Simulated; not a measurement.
# LaB6, r2SCAN: a self-consistent calculation at fixed positions

Program: an electronic-structure code (development build), plane waves with its own PAW datasets. The cell is strained, with displaced atoms. It was generated, and needn't be a real material.

## Input

Lengths are in Å, energies in eV and positions fractional. Keys for the starting density, mixing and convergence are left out.

```yaml
crystal:
  lattice:
    - [4.27213, -0.011724, -0.009354]
    - [-0.011724, 4.223466, 0.000175]
    - [-0.009354, 0.000175, 4.239247]
  atoms:
    - { symbol: La, position: [0.976115, 0.004696, 0.99947] }
    - { symbol: B, position: [0.210607, 0.476722, 0.487411] }
    - { symbol: B, position: [0.510802, 0.18577, 0.476432] }
    - { symbol: B, position: [0.795766, 0.520173, 0.46459] }
    - { symbol: B, position: [0.515956, 0.795272, 0.508663] }
    - { symbol: B, position: [0.490775, 0.508117, 0.204167] }
    - { symbol: B, position: [0.521744, 0.494333, 0.78507] }
kpoints:
  mp_grid: { grid: [4, 4, 4], shift: [0.5, 0.5, 0.5] }
magnetization:
  spin_polarized: false
scf:
  occupations: { method: fermi_dirac, width: 0.016 }
  lower_state_search: "off"
hamiltonian:
  pseudopotentials: { kind: paw }
  xc: r2scan
basis:
  ecutwfc: 500
```

## Result

- Free energy: -7207.6705 eV per cell, -1029.6672 eV per atom (its zero depends on the PAW datasets)
- Energy extrapolated to zero smearing: -7207.6703 eV per cell
- Valence electrons: 29
- k-points at the start of the run: 32
- Spin: not polarised

Electrons near each atom are the smooth valence density's integral over a sphere (radii in Å: La 1.40, B 1.15). The spheres may overlap, only waves up to 11 Å⁻¹ are summed, and the values aren't ionic charges.

| Atom | Electrons |
|---|---|
| La 1 | 8.14 |
| B 2 | 3.37 |
| B 3 | 3.42 |
| B 4 | 3.49 |
| B 5 | 3.59 |
| B 6 | 3.53 |
| B 7 | 3.36 |

Long-wave Fourier components of the smooth valence density, as its integral over the cell times exp(-iG·r), in electrons:

| h k l | d, Å | Re | Im |
|---|---|---|---|
| 1 0 0 | 4.272 | -0.94 | 1.46 |
| 0 0 1 | 4.239 | -0.88 | -0.77 |
| 0 1 0 | 4.223 | -0.58 | -0.10 |
| 1 0 -1 | 3.016 | 5.36 | 0.42 |
| 1 -1 0 | 3.012 | 5.43 | 0.80 |
| 1 0 1 | 3.002 | 5.18 | 0.42 |
| 1 1 0 | 2.995 | 4.57 | 0.37 |
| 0 1 1 | 2.992 | 4.85 | 0.20 |
| 0 1 -1 | 2.992 | 5.09 | -0.53 |
| 1 -1 -1 | 2.459 | 4.07 | 0.22 |
| 1 -1 1 | 2.452 | 3.92 | 0.42 |
| 1 1 -1 | 2.450 | 4.45 | 0.13 |
| 1 1 1 | 2.443 | 4.76 | 0.44 |
| 2 0 0 | 2.136 | 3.15 | 0.23 |

This state isn't known to be the ground state.
